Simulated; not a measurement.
# Be2Ge2Al2, r2SCAN: a self-consistent calculation at fixed positions

Program: an electronic-structure code (development build), plane waves with its own PAW datasets. The cell is a known structure type with other elements put in, at an estimated volume. It was generated, and needn't be a real material.

## Input

Lengths are in Å, energies in eV and positions fractional. Keys for the starting density, mixing and convergence are left out.

```yaml
crystal:
  lattice:
    - [3.767791, 0.0, 0.0]
    - [0.0, 3.767791, 0.0]
    - [0.0, 0.0, 6.720314]
  atoms:
    - { symbol: Be, position: [0.25, 0.25, 0.618] }
    - { symbol: Be, position: [0.75, 0.75, 0.382] }
    - { symbol: Ge, position: [0.25, 0.25, 0.217] }
    - { symbol: Ge, position: [0.75, 0.75, 0.783] }
    - { symbol: Al, position: [0.75, 0.25, 0.0] }
    - { symbol: Al, position: [0.25, 0.75, 0.0] }
kpoints:
  mp_grid: { grid: [5, 5, 3], shift: [0.0, 0.0, 0.5] }
magnetization:
  spin_polarized: false
scf:
  occupations: { method: fermi_dirac }
  lower_state_search: "off"
hamiltonian:
  pseudopotentials: { kind: paw }
  xc: r2scan
basis:
  ecutwfc: 500
```

## Result

- Free energy: -9868.3181 eV per cell, -1644.7197 eV per atom (its zero depends on the PAW datasets)
- Energy extrapolated to zero smearing: -9868.2877 eV per cell
- Valence electrons: 38
- k-points at the start of the run: 12
- Spin: not polarised

Electrons near each atom are the smooth valence density's integral over a sphere (radii in Å: Be 1.31, Ge 1.40, Al 1.40). The spheres may overlap, only waves up to 11 Å⁻¹ are summed, and the values aren't ionic charges.

| Atom | Electrons |
|---|---|
| Be 1 | 1.21 |
| Be 2 | 1.21 |
| Ge 3 | 13.38 |
| Ge 4 | 13.38 |
| Al 5 | 2.61 |
| Al 6 | 2.61 |

Long-wave Fourier components of the smooth valence density, as its integral over the cell times exp(-iG·r), in electrons:

| h k l | d, Å | Re | Im |
|---|---|---|---|
| 0 0 1 | 6.720 | 7.45 | 0.00 |
| 0 0 2 | 3.360 | -17.3 | 0.00 |
| 0 1 1 | 3.287 | -19.2 | 0.00 |
| 0 1 -1 | 3.287 | 19.2 | 0.00 |
| 1 0 1 | 3.287 | -19.2 | 0.00 |
| 1 0 -1 | 3.287 | 19.2 | 0.00 |
| 1 1 0 | 2.664 | -18.1 | 0.00 |
| 1 -1 0 | 2.664 | 18.1 | 0.00 |
| 0 1 2 | 2.508 | -7.37 | 0.00 |
| 0 1 -2 | 2.508 | 7.37 | 0.00 |
| 1 0 2 | 2.508 | -7.37 | 0.00 |
| 1 0 -2 | 2.508 | 7.37 | 0.00 |
| 1 1 1 | 2.477 | -3.14 | 0.00 |
| 1 1 -1 | 2.477 | -3.14 | 0.00 |

This state isn't known to be the ground state.
